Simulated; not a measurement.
# Rb2Cl6Mn, r2SCAN: a self-consistent calculation at fixed positions

Program: an electronic-structure code (development build), plane waves with its own PAW datasets. The cell matches entry 1526814 of the Crystallography Open Database, at 1.031 times its volume per atom.

## Input

Lengths are in Å, energies in eV and positions fractional. Keys for the starting density, mixing and convergence are left out.

```yaml
crystal:
  lattice:
    - [0.0, 4.968885, 4.968885]
    - [4.968885, 0.0, 4.968885]
    - [4.968885, 4.968885, 0.0]
  atoms:
    - { symbol: Rb, position: [0.25, 0.25, 0.25] }
    - { symbol: Rb, position: [0.75, 0.75, 0.75] }
    - { symbol: Cl, position: [0.768, 0.232, 0.232] }
    - { symbol: Cl, position: [0.232, 0.768, 0.232] }
    - { symbol: Cl, position: [0.232, 0.768, 0.768] }
    - { symbol: Cl, position: [0.768, 0.232, 0.768] }
    - { symbol: Cl, position: [0.232, 0.232, 0.768] }
    - { symbol: Cl, position: [0.768, 0.768, 0.232] }
    - { symbol: Mn, position: [0.0, 0.0, 0.0] }
kpoints:
  mp_grid: { grid: [3, 3, 3], shift: [0.0, 0.0, 0.0] }
magnetization:
  spin_polarized: false
scf:
  occupations: { method: tetrahedron }
  lower_state_search: "off"
hamiltonian:
  pseudopotentials: { kind: paw }
  xc: r2scan
basis:
  ecutwfc: 500
```

## Result

- Free energy: -16973.9346 eV per cell, -1885.9927 eV per atom (its zero depends on the PAW datasets)
- Valence electrons: 75
- k-points at the start of the run: 4
- Spin: not polarised

Electrons near each atom are the smooth valence density's integral over a sphere (radii in Å: Rb 1.40, Cl 1.28, Mn 1.40). The spheres may overlap, only waves up to 11 Å⁻¹ are summed, and the values aren't ionic charges.

| Atom | Electrons |
|---|---|
| Rb 1 | 7.45 |
| Rb 2 | 7.45 |
| Cl 3 | 6.20 |
| Cl 4 | 6.20 |
| Cl 5 | 6.20 |
| Cl 6 | 6.20 |
| Cl 7 | 6.20 |
| Cl 8 | 6.20 |
| Mn 9 | 14.63 |

Long-wave Fourier components of the smooth valence density, as its integral over the cell times exp(-iG·r), in electrons:

| h k l | d, Å | Re | Im |
|---|---|---|---|
| 0 0 1 | 5.738 | 17.1 | 0.00 |
| 0 1 0 | 5.738 | 17.1 | 0.00 |
| 1 0 0 | 5.738 | 17.1 | 0.00 |
| 1 1 1 | 5.738 | 17.1 | 0.00 |
| 0 1 1 | 4.969 | 11.0 | 0.00 |
| 1 0 1 | 4.969 | 11.0 | 0.00 |
| 1 1 0 | 4.969 | 11.0 | 0.00 |
| 1 2 1 | 3.514 | 12.9 | 0.00 |
| 2 1 1 | 3.514 | 12.9 | 0.00 |
| 0 1 -1 | 3.514 | 12.9 | 0.00 |
| 1 0 -1 | 3.514 | 12.9 | 0.00 |
| 1 1 2 | 3.514 | 12.9 | 0.00 |
| 1 -1 0 | 3.514 | 12.9 | 0.00 |
| 0 1 2 | 2.996 | 9.45 | 0.00 |

This state isn't known to be the ground state.
